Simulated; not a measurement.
# Au2Yb, r2SCAN: a self-consistent calculation at fixed positions

Program: an electronic-structure code (development build), plane waves with its own PAW datasets. The cell is a known structure type with other elements put in, at an estimated volume. It was generated, and needn't be a real material.

## Input

Lengths are in Å, energies in eV and positions fractional. Keys for the starting density, mixing and convergence are left out.

```yaml
crystal:
  lattice:
    - [2.279792, 3.948715, 0.0]
    - [-2.279792, 3.948715, 0.0]
    - [0.0, 0.0, 3.29117]
  atoms:
    - { symbol: Au, position: [0.3333, 0.3334, 0.46] }
    - { symbol: Au, position: [0.6667, 0.6666, 0.54] }
    - { symbol: Yb, position: [0.0, 0.0, 0.0] }
kpoints:
  mp_grid: { grid: [5, 5, 6], shift: [0.0, 0.0, 0.0] }
magnetization:
  spin_polarized: false
scf:
  occupations: { method: fermi_dirac }
  lower_state_search: standard
hamiltonian:
  pseudopotentials: { kind: paw }
  xc: r2scan
basis:
  ecutwfc: 500
```

## Result

- Free energy: -40135.1303 eV per cell, -13378.3768 eV per atom (its zero depends on the PAW datasets)
- Energy extrapolated to zero smearing: -40135.0765 eV per cell
- Valence electrons: 62
- k-points at the start of the run: 48
- Spin: not polarised

Electrons near each atom are the smooth valence density's integral over a sphere (radii in Å: Au 1.40, Yb 1.40). The spheres may overlap, only waves up to 11 Å⁻¹ are summed, and the values aren't ionic charges.

| Atom | Electrons |
|---|---|
| Au 1 | 18.07 |
| Au 2 | 18.07 |
| Yb 3 | 22.09 |

Long-wave Fourier components of the smooth valence density, as the integral over the cell of the density times exp(-iG·r), in electrons:

| h k l | d, Å | Re | Im |
|---|---|---|---|
| 0 1 0 | 3.949 | 4.55 | 0.00 |
| 1 0 0 | 3.949 | 4.56 | 0.00 |
| 1 1 0 | 3.949 | 4.56 | 0.00 |
| 0 0 1 | 3.291 | -7.24 | 0.00 |
| 0 1 1 | 2.528 | 20.0 | 0.00 |
| 0 1 -1 | 2.528 | 28.5 | 0.00 |
| 1 0 1 | 2.528 | 20.0 | 0.00 |
| 1 0 -1 | 2.528 | 28.5 | 0.00 |
| 1 1 1 | 2.528 | 28.5 | 0.00 |
| 1 1 -1 | 2.528 | 20.0 | 0.00 |
| 1 -1 0 | 2.280 | 30.7 | 0.00 |
| 1 2 0 | 2.280 | 30.7 | 0.00 |
| 2 1 0 | 2.280 | 30.7 | 0.00 |
| 0 2 0 | 1.974 | 4.82 | 0.00 |

This state isn't known to be the ground state.
